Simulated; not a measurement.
# Ge2Ba2Sm2H2, PBE +U: a self-consistent calculation at fixed positions

Program: an electronic-structure code (development build), plane waves with its own PAW datasets. The cell is a known structure type with other elements put in, at an estimated volume. It was generated, and needn't be a real material.

## Input

Lengths are in Å, energies in eV and positions fractional. Keys for the starting density, mixing and convergence are left out.

```yaml
crystal:
  lattice:
    - [2.28714795, 3.96145632, 5.47672309]
    - [-2.28714795, 3.96145632, 0.0]
    - [2.28714795, 3.96145632, -5.47672309]
  atoms:
    - { symbol: Ge, position: [0.3885, 0.3334, 0.9448] }
    - { symbol: Ge, position: [0.8885, 0.3334, 0.4448] }
    - { symbol: Ba, position: [0.0, 0.0, 0.0] }
    - { symbol: Ba, position: [0.5, 0.0, 0.5] }
    - { symbol: Sm, position: [0.10495, 0.6666, 0.56175], spin: 5.0 }
    - { symbol: Sm, position: [0.60495, 0.6666, 0.06175], spin: 5.0 }
    - { symbol: H, position: [0.26985, 0.6666, 0.39685] }
    - { symbol: H, position: [0.76985, 0.6666, 0.89685] }
kpoints:
  mp_grid: { grid: [3, 5, 3], shift: [0.0, 0.5, 0.0] }
magnetization:
  spin_polarized: true
scf:
  occupations: { method: fermi_dirac }
  lower_state_search: full
hamiltonian:
  pseudopotentials: { kind: paw }
  xc: pbe
  hubbard:
    projectors: all-electron-ortho-atomic
    sites: [{ species: Sm, l: f, u_eff: 5.49 }]
basis:
  ecutwfc: 420
```

## Result

- Free energy: -37009.3808 eV per cell, -4626.1726 eV per atom (its zero depends on the PAW datasets)
- Energy extrapolated to zero smearing: -37009.3392 eV per cell
- Valence electrons: 82
- k-points at the start of the run: 23 (the crystal's symmetry wasn't imposed)
- Spin: collinear
- Total spin moment of the cell: about 0.0 μB

Electrons near each atom are the smooth valence density's integral over a sphere (radii in Å: Ge 1.40, Ba 1.40, Sm 1.40, H 0.66). The spheres may overlap, only waves up to 11 Å⁻¹ are summed, and the values aren't ionic charges. The spin moments are the program's own, from other spheres that don't overlap.

| Atom | Electrons | Spin moment, μB |
|---|---|---|
| Ge 1 | 13.13 | -0.02 |
| Ge 2 | 13.13 | 0.02 |
| Ba 3 | 7.37 | 0.00 |
| Ba 4 | 7.37 | 0.00 |
| Sm 5 | 13.99 | -4.75 |
| Sm 6 | 13.99 | 4.75 |
| H 7 | 0.74 | -0.01 |
| H 8 | 0.74 | 0.01 |

Long-wave Fourier components of the smooth valence density, as its integral over the cell times exp(-iG·r), in electrons:

| h k l | d, Å | Re | Im |
|---|---|---|---|
| 1 0 -1 | 5.477 | -33.2 | -0.36 |
| 0 1 0 | 3.962 | -12.6 | 0.79 |
| 1 0 1 | 3.962 | -12.6 | 0.80 |
| 1 1 1 | 3.962 | -12.6 | -0.79 |
| 0 0 2 | 3.210 | 36.8 | 1.74 |
| 1 1 -1 | 3.210 | 14.0 | 2.41 |
| 1 -1 -1 | 3.210 | 36.8 | -1.74 |
| 2 0 0 | 3.210 | 14.0 | 2.41 |
| 0 1 2 | 3.210 | 14.0 | -2.41 |
| 2 1 0 | 3.210 | 36.8 | -1.74 |
| 2 0 -2 | 2.738 | 33.3 | 5.42 |
| 1 -1 1 | 2.287 | 33.3 | 0.00 |
| 1 2 1 | 2.287 | 33.3 | 0.00 |
| 2 1 2 | 2.287 | 33.3 | 0.00 |

This state isn't known to be the ground state. An open f shell has many self-consistent states, and a run often ends in a higher one.
